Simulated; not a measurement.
# Nd2N2, PBE: a self-consistent calculation at fixed positions

Program: an electronic-structure code (development build), plane waves with its own PAW datasets. The cell is strained, with displaced atoms. It was generated, and needn't be a real material.

## Input

Lengths are in Å, energies in eV and positions fractional. Keys for the starting density, mixing and convergence are left out.

```yaml
crystal:
  lattice:
    - [-2.42088, 5.504176, 2.708323]
    - [2.568043, 0.087287, 2.680911]
    - [2.453732, 2.667715, 0.201597]
  atoms:
    - { symbol: Nd, position: [0.023416, 0.979613, 0.006275] }
    - { symbol: Nd, position: [0.496791, 0.534524, 0.958879] }
    - { symbol: "N", position: [0.269221, 0.816192, 0.475449] }
    - { symbol: "N", position: [0.75447, 0.30134, 0.449998] }
kpoints:
  mp_grid: { grid: [3, 6, 6], shift: [0.0, 0.0, 0.0] }
magnetization:
  spin_polarized: false
scf:
  occupations: { method: fermi_dirac }
  lower_state_search: "off"
hamiltonian:
  pseudopotentials: { kind: paw }
  xc: pbe
basis:
  ecutwfc: 420
```

## Result

- Free energy: -15432.1630 eV per cell, -3858.0408 eV per atom (its zero depends on the PAW datasets)
- Energy extrapolated to zero smearing: -15431.6580 eV per cell
- Valence electrons: 38
- k-points at the start of the run: 56
- Spin: not polarised

Electrons near each atom are the smooth valence density's integral over a sphere (radii in Å: Nd 1.40, N 1.02). The spheres may overlap, only waves up to 11 Å⁻¹ are summed, and the values aren't ionic charges.

| Atom | Electrons |
|---|---|
| Nd 1 | 11.60 |
| Nd 2 | 11.59 |
| N 3 | 4.77 |
| N 4 | 4.66 |

Long-wave Fourier components of the smooth valence density, as its integral over the cell times exp(-iG·r), in electrons:

| h k l | d, Å | Re | Im |
|---|---|---|---|
| 1 0 0 | 5.979 | -0.56 | -1.84 |
| 1 1 1 | 3.114 | 6.73 | 1.52 |
| 0 1 0 | 3.109 | 0.43 | 2.22 |
| 1 0 1 | 3.085 | 1.05 | -2.99 |
| 0 1 1 | 3.077 | -0.93 | 0.46 |
| 2 0 0 | 2.989 | 5.88 | -0.60 |
| 1 -1 0 | 2.988 | 5.95 | -2.27 |
| 0 0 1 | 2.807 | 5.46 | -0.22 |
| 2 0 1 | 2.681 | 16.8 | 0.34 |
| 1 1 0 | 2.575 | 15.8 | -3.72 |
| 2 1 1 | 2.527 | 1.14 | -1.81 |
| 1 -1 -1 | 2.469 | 15.2 | -0.86 |
| 2 -1 0 | 2.380 | -0.01 | -2.98 |
| 1 0 -1 | 2.210 | -0.05 | 0.60 |

This state isn't known to be the ground state.
